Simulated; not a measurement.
# YHg, PBE with spin-orbit coupling: a self-consistent calculation at fixed positions

Program: an electronic-structure code (development build), plane waves with its own PAW datasets. The cell is a crystal's, with a point defect. It was generated, and needn't be a real material.

## Input

Lengths are in Å, energies in eV and positions fractional. Keys for the starting density, mixing and convergence are left out.

```yaml
crystal:
  lattice:
    - [4.586897, 0.085243, 0.065347]
    - [-2.219626, 3.897788, -0.176614]
    - [0.048431, -0.123184, 3.432435]
  atoms:
    - { symbol: "Y", position: [0.000236, 0.998141, 0.018857] }
    - { symbol: Hg, position: [0.345149, 0.668261, 0.525582] }
kpoints:
  mp_grid: { grid: [5, 5, 5], shift: [0.0, 0.5, 0.0] }
magnetization:
  noncollinear: true
  spin_orbit: true
scf:
  occupations: { method: fermi_dirac }
hamiltonian:
  pseudopotentials: { kind: paw_fr }
  xc: pbe
basis:
  ecutwfc: 420
```

## Result

- Free energy: -17703.9894 eV per cell, -8851.9947 eV per atom (its zero depends on the PAW datasets)
- Energy extrapolated to zero smearing: -17703.9574 eV per cell
- Valence electrons: 31
- k-points at the start of the run: 63
- Spin: spinor wavefunctions, with every site's spin moment under 0.01 μB

Electrons near each atom are the smooth valence density's integral over a sphere (radii in Å: Y 1.40, Hg 1.40). The spheres may overlap, only waves up to 11 Å⁻¹ are summed, and the values aren't ionic charges.

| Atom | Electrons |
|---|---|
| Y 1 | 8.79 |
| Hg 2 | 18.67 |

Long-wave Fourier components of the smooth valence density, as its integral over the cell times exp(-iG·r), in electrons:

| h k l | d, Å | Re | Im |
|---|---|---|---|
| 1 0 0 | 4.028 | -1.69 | -12.6 |
| 0 1 0 | 3.930 | -0.65 | 13.1 |
| 1 -1 0 | 3.894 | 0.05 | 13.3 |
| 0 0 1 | 3.425 | -7.82 | 1.52 |
| 0 1 -1 | 2.681 | 11.5 | -8.11 |
| 1 -1 1 | 2.655 | 7.71 | -11.1 |
| 1 0 -1 | 2.623 | 9.00 | 10.4 |
| 1 0 1 | 2.595 | 11.7 | 7.28 |
| 1 -1 -1 | 2.496 | 10.1 | -7.95 |
| 0 1 1 | 2.493 | 7.68 | -10.1 |
| 1 1 0 | 2.314 | 13.2 | -0.75 |
| 2 -1 0 | 2.292 | 13.0 | -1.33 |
| 1 -2 0 | 2.238 | 12.7 | -0.58 |
| 2 0 0 | 2.014 | 0.05 | 7.14 |

This state isn't known to be the ground state.
